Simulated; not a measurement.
# Li4Ti2O4, r2SCAN: a self-consistent calculation at fixed positions

Program: an electronic-structure code (development build), plane waves with its own PAW datasets. The cell is a known structure type with other elements put in, at an estimated volume. It was generated, and needn't be a real material.

## Input

Lengths are in Å, energies in eV and positions fractional. Keys for the starting density, mixing and convergence are left out.

```yaml
crystal:
  lattice:
    - [3.64178749, 2.85028608, 0.0]
    - [5.46268123, 1.42514304, -4.67241527]
    - [1.82089374, 4.27542912, -4.67241527]
  atoms:
    - { symbol: Li, position: [0.3238, 0.4631, 0.9631] }
    - { symbol: Li, position: [0.8238, 0.9631, 0.4631] }
    - { symbol: Li, position: [0.1762, 0.0369, 0.5369] }
    - { symbol: Li, position: [0.6762, 0.5369, 0.0369] }
    - { symbol: Ti, position: [0.25, 0.25, 0.75] }
    - { symbol: Ti, position: [0.75, 0.75, 0.25] }
    - { symbol: O, position: [0.2154, 0.1423, 0.1423] }
    - { symbol: O, position: [0.7154, 0.6423, 0.6423] }
    - { symbol: O, position: [0.2846, 0.3577, 0.3577] }
    - { symbol: O, position: [0.7846, 0.8577, 0.8577] }
kpoints:
  mp_grid: { grid: [6, 5, 5], shift: [0.0, 0.0, 0.0] }
magnetization:
  spin_polarized: true
scf:
  occupations: { method: fermi_dirac }
hamiltonian:
  pseudopotentials: { kind: paw }
  xc: r2scan
basis:
  ecutwfc: 500
```

## Result

- Free energy: -8115.4270 eV per cell, -811.5427 eV per atom (its zero depends on the PAW datasets)
- Energy extrapolated to zero smearing: -8115.3772 eV per cell
- Valence electrons: 60
- k-points at the start of the run: 76
- Spin: collinear
- Total spin moment of the cell: about 1.1 μB

Electrons near each atom are the smooth valence density's integral over a sphere (radii in Å: Li 1.40, Ti 1.40, O 0.95). The spheres may overlap, only waves up to 11 Å⁻¹ are summed, and the values aren't ionic charges. The spin moments are the program's own, from other spheres that don't overlap.

| Atom | Electrons | Spin moment, μB |
|---|---|---|
| Li 1 | 3.94 | 0.00 |
| Li 2 | 3.94 | 0.00 |
| Li 3 | 3.94 | 0.00 |
| Li 4 | 3.94 | 0.00 |
| Ti 5 | 11.72 | 0.32 |
| Ti 6 | 11.72 | 0.32 |
| O 7 | 5.84 | 0.00 |
| O 8 | 5.84 | 0.00 |
| O 9 | 5.84 | 0.00 |
| O 10 | 5.84 | 0.00 |

Long-wave Fourier components of the smooth valence density, as its integral over the cell times exp(-iG·r), in electrons:

| h k l | d, Å | Re | Im |
|---|---|---|---|
| 0 1 1 | 4.672 | 5.94 | 0.00 |
| 1 1 0 | 3.393 | -25.9 | 0.00 |
| 1 2 1 | 3.393 | -25.9 | 0.00 |
| 1 0 1 | 2.726 | 1.36 | 0.00 |
| 1 1 2 | 2.726 | 1.36 | 0.00 |
| 1 0 -1 | 2.367 | -2.29 | 0.00 |
| 1 3 2 | 2.367 | -2.29 | 0.00 |
| 0 2 2 | 2.336 | 2.25 | 0.00 |
| 0 1 -1 | 2.245 | -3.29 | 0.00 |
| 2 2 2 | 2.245 | -3.29 | 0.00 |
| 1 2 3 | 2.103 | 26.3 | 0.00 |
| 1 -1 0 | 2.103 | 26.3 | 0.00 |
| 0 0 2 | 2.023 | -7.00 | 0.00 |
| 2 1 1 | 2.023 | -7.00 | 0.00 |

This state isn't known to be the ground state.
